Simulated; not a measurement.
# Rh16La8, a composed functional: a self-consistent calculation at fixed positions

Program: an electronic-structure code (development build), plane waves with its own PAW datasets. The cell is disordered. It was generated, and needn't be a real material.

## Input

Lengths are in Å, energies in eV and positions fractional. Keys for the starting density, mixing and convergence are left out.

```yaml
crystal:
  lattice:
    - [7.709878, -0.175155, 0.136716]
    - [0.533278, 7.582826, 1.072427]
    - [0.212658, -0.443256, 8.659976]
  atoms:
    - { symbol: Rh, position: [0.416675, 0.683991, 0.807573] }
    - { symbol: Rh, position: [0.71585, 0.144183, 0.313004] }
    - { symbol: Rh, position: [0.053964, 0.766207, 0.361715] }
    - { symbol: Rh, position: [0.717456, 0.590163, 0.895279] }
    - { symbol: Rh, position: [0.930344, 0.54086, 0.672601] }
    - { symbol: Rh, position: [0.057437, 0.058046, 0.483715] }
    - { symbol: Rh, position: [0.696833, 0.693368, 0.412107] }
    - { symbol: Rh, position: [0.919743, 0.492091, 0.2945] }
    - { symbol: Rh, position: [0.697714, 0.278981, 0.566188] }
    - { symbol: Rh, position: [0.474941, 0.702909, 0.085927] }
    - { symbol: Rh, position: [0.031694, 0.838336, 0.72785] }
    - { symbol: Rh, position: [0.952847, 0.268546, 0.101063] }
    - { symbol: Rh, position: [0.650691, 0.429243, 0.15788] }
    - { symbol: Rh, position: [0.39179, 0.980039, 0.92575] }
    - { symbol: Rh, position: [0.23152, 0.63299, 0.587102] }
    - { symbol: Rh, position: [0.313917, 0.960298, 0.652305] }
    - { symbol: La, position: [0.337904, 0.298075, 0.483819] }
    - { symbol: La, position: [0.103919, 0.607188, 0.994414] }
    - { symbol: La, position: [0.393159, 0.911482, 0.336844] }
    - { symbol: La, position: [0.675466, 0.21804, 0.898612] }
    - { symbol: La, position: [0.798257, 0.869223, 0.11533] }
    - { symbol: La, position: [0.678712, 0.909956, 0.666002] }
    - { symbol: La, position: [0.32736, 0.265446, 0.114956] }
    - { symbol: La, position: [0.08523, 0.209445, 0.793791] }
kpoints:
  mp_grid: { grid: [3, 3, 2], shift: [0.0, 0.5, 0.5] }
magnetization:
  spin_polarized: false
scf:
  occupations: { method: fermi_dirac }
  lower_state_search: "off"
hamiltonian:
  pseudopotentials: { kind: paw }
  xc:
    exchange: { pbe: { weight: 1.0, kappa: 1.296, mu: 0.1839 } }
    correlation: pbesol
basis:
  ecutwfc: 420
```

## Result

- Free energy: -152067.3118 eV per cell, -6336.1380 eV per atom (its zero depends on the PAW datasets)
- Energy extrapolated to zero smearing: -152066.8411 eV per cell
- Valence electrons: 360
- k-points at the start of the run: 9
- Spin: not polarised

Electrons near each atom are the smooth valence density's integral over a sphere (radii in Å: Rh 1.40, La 1.40). The spheres may overlap, only waves up to 11 Å⁻¹ are summed, and the values aren't ionic charges.

| Atom | Electrons |
|---|---|
| Rh 1 | 16.48 |
| Rh 2 | 16.26 |
| Rh 3 | 16.25 |
| Rh 4 | 16.40 |
| Rh 5 | 16.25 |
| Rh 6 | 16.24 |
| Rh 7 | 16.17 |
| Rh 8 | 16.30 |
| Rh 9 | 16.17 |
| Rh 10 | 16.46 |
| Rh 11 | 16.49 |
| Rh 12 | 16.40 |
| Rh 13 | 16.47 |
| Rh 14 | 16.43 |
| Rh 15 | 16.39 |
| Rh 16 | 16.71 |
| La 17 | 8.39 |
| La 18 | 8.40 |
| La 19 | 8.46 |
| La 20 | 8.50 |
| La 21 | 8.39 |
| La 22 | 8.45 |
| La 23 | 8.47 |
| La 24 | 8.43 |

Long-wave Fourier components of the smooth valence density, as the integral over the cell of the density times exp(-iG·r), in electrons:

| h k l | d, Å | Re | Im |
|---|---|---|---|
| 0 0 1 | 8.632 | -14.9 | 7.99 |
| 1 0 0 | 7.698 | 9.84 | 21.4 |
| 0 1 0 | 7.637 | -9.68 | 33.0 |
| 0 1 1 | 5.990 | -46.3 | 8.94 |
| 1 0 1 | 5.860 | 3.88 | 5.75 |
| 1 0 -1 | 5.637 | -69.0 | 11.3 |
| 1 1 0 | 5.550 | 15.9 | -44.6 |
| 0 1 -1 | 5.483 | 9.21 | -19.2 |
| 1 -1 0 | 5.302 | -40.0 | -29.4 |
| 1 1 1 | 4.878 | -3.99 | -30.0 |
| 1 -1 -1 | 4.589 | -2.56 | 30.9 |
| 1 1 -1 | 4.483 | -15.8 | -34.0 |
| 1 -1 1 | 4.449 | 11.9 | 15.8 |
| 0 0 2 | 4.316 | -2.85 | -10.4 |

This state isn't known to be the ground state.
